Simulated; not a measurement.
# Tl4Ca2O8, PBE: a self-consistent calculation at fixed positions

Program: an electronic-structure code (development build), plane waves with its own PAW datasets. The cell is strained, with displaced atoms. It was generated, and needn't be a real material.

## Input

Lengths are in Å, energies in eV and positions fractional. Keys for the starting density, mixing and convergence are left out.

```yaml
crystal:
  lattice:
    - [3.303906, -0.045482, -0.067443]
    - [1.727325, -5.438117, 0.017075]
    - [0.212521, 0.096589, -10.209289]
  atoms:
    - { symbol: Tl, position: [0.34161, 0.251925, 0.930308] }
    - { symbol: Tl, position: [0.612052, 0.733397, 0.427629] }
    - { symbol: Tl, position: [0.656498, 0.715571, 0.053574] }
    - { symbol: Tl, position: [0.360431, 0.258243, 0.570604] }
    - { symbol: Ca, position: [0.092218, 0.774696, 0.750778] }
    - { symbol: Ca, position: [0.883246, 0.194009, 0.248936] }
    - { symbol: O, position: [0.279403, 0.439747, 0.376793] }
    - { symbol: O, position: [0.702172, 0.584513, 0.870003] }
    - { symbol: O, position: [0.736172, 0.548936, 0.634] }
    - { symbol: O, position: [0.224158, 0.438992, 0.123354] }
    - { symbol: O, position: [0.996337, 0.988865, 0.995972] }
    - { symbol: O, position: [0.018618, 0.998477, 0.500421] }
    - { symbol: O, position: [0.449366, 0.085025, 0.748436] }
    - { symbol: O, position: [0.492711, 0.918359, 0.255004] }
kpoints:
  mp_grid: { grid: [6, 4, 2], shift: [0.0, 0.5, 0.0] }
magnetization:
  spin_polarized: false
scf:
  occupations: { method: fermi_dirac }
  lower_state_search: "off"
hamiltonian:
  pseudopotentials: { kind: paw }
  xc: pbe
basis:
  ecutwfc: 420
```

## Result

- Free energy: -53946.2411 eV per cell, -3853.3029 eV per atom (its zero depends on the PAW datasets)
- Energy extrapolated to zero smearing: -53946.2335 eV per cell
- Valence electrons: 120
- k-points at the start of the run: 24
- Spin: not polarised

Electrons near each atom are the smooth valence density's integral over a sphere (radii in Å: Tl 1.40, Ca 1.40, O 0.95). The spheres may overlap, only waves up to 11 Å⁻¹ are summed, and the values aren't ionic charges.

| Atom | Electrons |
|---|---|
| Tl 1 | 11.44 |
| Tl 2 | 11.44 |
| Tl 3 | 11.53 |
| Tl 4 | 11.46 |
| Ca 5 | 8.70 |
| Ca 6 | 8.68 |
| O 7 | 5.60 |
| O 8 | 5.68 |
| O 9 | 5.60 |
| O 10 | 5.61 |
| O 11 | 5.64 |
| O 12 | 5.64 |
| O 13 | 5.72 |
| O 14 | 5.69 |

Long-wave Fourier components of the smooth valence density, as its integral over the cell times exp(-iG·r), in electrons:

| h k l | d, Å | Re | Im |
|---|---|---|---|
| 0 0 1 | 10.201 | 0.53 | 1.63 |
| 0 1 0 | 5.413 | 0.35 | 0.86 |
| 0 0 2 | 5.101 | 10.4 | 2.07 |
| 0 1 -1 | 4.821 | -1.04 | 2.03 |
| 0 1 1 | 4.743 | -0.22 | 0.55 |
| 0 1 -2 | 3.749 | -0.80 | -0.91 |
| 0 1 2 | 3.676 | -6.61 | 2.08 |
| 0 0 3 | 3.401 | 3.22 | 0.11 |
| 1 1 0 | 3.183 | -16.0 | -2.74 |
| 1 0 0 | 3.133 | -10.4 | -2.36 |
| 1 1 1 | 3.068 | -8.38 | -2.12 |
| 1 0 1 | 3.033 | 6.41 | 1.36 |
| 1 1 -1 | 3.009 | 3.19 | 2.34 |
| 1 0 -1 | 2.957 | -1.41 | 1.73 |

This state isn't known to be the ground state.
